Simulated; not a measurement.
# F6LiAg, r2SCAN: a self-consistent calculation at fixed positions

Program: an electronic-structure code (development build), plane waves with its own PAW datasets. The cell is a known structure type with other elements put in, at an estimated volume. It was generated, and needn't be a real material.

## Input

Lengths are in Å, energies in eV and positions fractional. Keys for the starting density, mixing and convergence are left out.

```yaml
crystal:
  lattice:
    - [5.162999, 0.0, 0.0]
    - [-2.46167, 4.539496, 0.0]
    - [-0.125853, -2.998772, 4.82023]
  atoms:
    - { symbol: F, position: [0.5802, 0.4397, 0.7236] }
    - { symbol: F, position: [0.4198, 0.5603, 0.2764] }
    - { symbol: Li, position: [0.5, 0.0, 0.5] }
    - { symbol: F, position: [0.2685, 0.8775, 0.7277] }
    - { symbol: F, position: [0.7315, 0.1225, 0.2723] }
    - { symbol: F, position: [0.8632, 0.1258, 0.7329] }
    - { symbol: F, position: [0.1368, 0.8742, 0.2671] }
    - { symbol: Ag, position: [0.0, 0.0, 0.0] }
kpoints:
  mp_grid: { grid: [4, 5, 4], shift: [0.5, 0.0, 0.0] }
magnetization:
  spin_polarized: false
scf:
  occupations: { method: fermi_dirac }
  lower_state_search: "off"
hamiltonian:
  pseudopotentials: { kind: paw }
  xc: r2scan
basis:
  ecutwfc: 500
```

## Result

- Free energy: -12658.6850 eV per cell, -1582.3356 eV per atom (its zero depends on the PAW datasets)
- Energy extrapolated to zero smearing: -12658.5740 eV per cell
- Valence electrons: 64
- k-points at the start of the run: 40
- Spin: not polarised

Electrons near each atom are the smooth valence density's integral over a sphere (radii in Å: F 0.96, Li 1.40, Ag 1.40). The spheres may overlap, only waves up to 11 Å⁻¹ are summed, and the values aren't ionic charges.

| Atom | Electrons |
|---|---|
| F 1 | 6.51 |
| F 2 | 6.51 |
| Li 3 | 4.53 |
| F 4 | 6.53 |
| F 5 | 6.53 |
| F 6 | 6.54 |
| F 7 | 6.54 |
| Ag 8 | 17.59 |

Long-wave Fourier components of the smooth valence density, as its integral over the cell times exp(-iG·r), in electrons:

| h k l | d, Å | Re | Im |
|---|---|---|---|
| 0 0 1 | 4.820 | 8.00 | 0.00 |
| 0 1 -1 | 4.324 | 7.70 | 0.00 |
| 1 0 0 | 4.323 | 8.50 | 0.00 |
| 1 -1 0 | 4.255 | 9.95 | 0.00 |
| 0 1 0 | 3.854 | 22.1 | 0.00 |
| 1 0 -1 | 3.854 | 20.2 | 0.00 |
| 1 -1 1 | 3.763 | 20.9 | 0.00 |
| 0 1 -2 | 2.820 | 9.14 | 0.00 |
| 1 0 1 | 2.820 | 11.9 | 0.00 |
| 1 -1 -1 | 2.818 | 9.51 | 0.00 |
| 1 1 -1 | 2.641 | 1.02 | 0.00 |
| 1 -2 1 | 2.581 | -0.99 | 0.00 |
| 2 -1 0 | 2.580 | -2.28 | 0.00 |
| 0 1 1 | 2.446 | 12.2 | 0.00 |

This state isn't known to be the ground state.
